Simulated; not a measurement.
# Nd2Mg2, PBE: a self-consistent calculation at fixed positions

Program: an electronic-structure code (development build), plane waves with its own PAW datasets. The cell matches entry 1523861 of the Crystallography Open Database, at 1.001 times its volume per atom.

## Input

Lengths are in Å, energies in eV and positions fractional. Keys for the starting density, mixing and convergence are left out.

```yaml
crystal:
  lattice:
    - [3.88220872, 0.0, 3.88220872]
    - [0.0, 3.88220872, 0.0]
    - [3.88220872, 0.0, -3.88220872]
  atoms:
    - { symbol: Nd, position: [0.0, 0.5, 0.5], spin: 3.0 }
    - { symbol: Nd, position: [0.5, 0.5, 0.0], spin: 3.0 }
    - { symbol: Mg, position: [0.0, 0.0, 0.0] }
    - { symbol: Mg, position: [0.5, 0.0, 0.5] }
kpoints:
  mp_grid: { grid: [4, 5, 4], shift: [0.0, 0.0, 0.0] }
magnetization:
  spin_polarized: true
scf:
  occupations: { method: methfessel_paxton, width: 0.0379 }
hamiltonian:
  pseudopotentials: { kind: paw }
  xc: pbe
basis:
  ecutwfc: 420
```

## Result

- Free energy: -18509.7869 eV per cell, -4627.4467 eV per atom (its zero depends on the PAW datasets)
- Energy extrapolated to zero smearing: -18509.7870 eV per cell
- Valence electrons: 48
- k-points at the start of the run: 42 (the crystal's symmetry wasn't imposed)
- Spin: collinear
- Total spin moment of the cell: about 8.0 μB

Electrons near each atom are the smooth valence density's integral over a sphere (radii in Å: Nd 1.40, Mg 1.40). The spheres may overlap, only waves up to 11 Å⁻¹ are summed, and the values aren't ionic charges. The spin moments are the program's own, from other spheres that don't overlap.

| Atom | Electrons | Spin moment, μB |
|---|---|---|
| Nd 1 | 11.55 | 3.54 |
| Nd 2 | 11.55 | 3.54 |
| Mg 3 | 8.96 | 0.07 |
| Mg 4 | 8.96 | 0.07 |

Long-wave Fourier components of the smooth valence density, as its integral over the cell times exp(-iG·r), in electrons:

| h k l | d, Å | Re | Im |
|---|---|---|---|
| 0 1 0 | 3.882 | -1.30 | 0.00 |
| 1 0 1 | 3.882 | -1.30 | 0.00 |
| 1 0 -1 | 3.882 | -1.30 | 0.00 |
| 0 0 2 | 2.745 | 25.2 | 0.00 |
| 1 1 1 | 2.745 | 25.2 | 0.00 |
| 1 1 -1 | 2.745 | 25.3 | 0.00 |
| 1 -1 1 | 2.745 | 25.3 | 0.00 |
| 1 -1 -1 | 2.745 | 25.2 | 0.00 |
| 2 0 0 | 2.745 | 25.2 | 0.00 |
| 0 1 2 | 2.241 | 3.70 | 0.00 |
| 0 1 -2 | 2.241 | 3.69 | 0.00 |
| 2 1 0 | 2.241 | 3.69 | 0.00 |
| 2 -1 0 | 2.241 | 3.69 | 0.00 |
| 0 2 0 | 1.941 | 17.4 | 0.00 |

This state isn't known to be the ground state. An open f shell has many self-consistent states, and a run often ends in a higher one.
